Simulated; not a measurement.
# F, r2SCAN: a self-consistent calculation at fixed positions

Program: an electronic-structure code (development build), plane waves with its own PAW datasets. The system is an isolated atom, molecule or cluster in a periodic box.

## Input

Lengths are in Å, energies in eV and positions fractional. Keys for the starting density, mixing and convergence are left out.

```yaml
crystal:
  lattice:
    - [8.612735, 0.0, 0.0]
    - [0.0, 8.612735, 0.0]
    - [0.0, 0.0, 8.612735]
  atoms:
    - { symbol: F, position: [0.5, 0.5, 0.5], spin: 1.0 }
kpoints:
  mp_grid: { grid: [1, 1, 1], shift: [0.0, 0.0, 0.0] }
magnetization:
  spin_polarized: true
scf:
  occupations: { method: cold, width: 0.1731 }
hamiltonian:
  pseudopotentials: { kind: paw }
  xc: r2scan
basis:
  ecutwfc: 500
```

## Result

- Free energy: -805.9770 eV per cell, -805.9770 eV per atom (its zero depends on the PAW datasets)
- Energy extrapolated to zero smearing: -805.9770 eV per cell
- Valence electrons: 7
- k-points at the start of the run: 1 (the crystal's symmetry wasn't imposed)
- Spin: collinear
- Total spin moment of the cell: about 1.0 μB

Electrons near each atom are the smooth valence density's integral over a sphere (radii in Å: F 0.96). The spheres may overlap, only waves up to 11 Å⁻¹ are summed, and the values aren't ionic charges. The spin moments are the program's own, from other spheres that don't overlap.

| Atom | Electrons | Spin moment, μB |
|---|---|---|
| F 1 | 6.27 | 1.00 |

Long-wave Fourier components of the smooth valence density, as its integral over the cell times exp(-iG·r), in electrons:

| h k l | d, Å | Re | Im |
|---|---|---|---|
| 0 0 1 | 8.613 | -6.76 | 0.00 |
| 0 1 0 | 8.613 | -6.76 | 0.00 |
| 1 0 0 | 8.613 | -6.73 | 0.00 |
| 0 1 1 | 6.090 | 6.48 | 0.00 |
| 0 1 -1 | 6.090 | 6.57 | 0.00 |
| 1 0 1 | 6.090 | 6.50 | 0.00 |
| 1 0 -1 | 6.090 | 6.50 | 0.00 |
| 1 1 0 | 6.090 | 6.50 | 0.00 |
| 1 -1 0 | 6.090 | 6.50 | 0.00 |
| 1 1 1 | 4.973 | -6.24 | 0.00 |
| 1 1 -1 | 4.973 | -6.33 | 0.00 |
| 1 -1 1 | 4.973 | -6.33 | 0.00 |
| 1 -1 -1 | 4.973 | -6.24 | 0.00 |
| 0 0 2 | 4.306 | 6.10 | 0.00 |

This state isn't known to be the ground state.
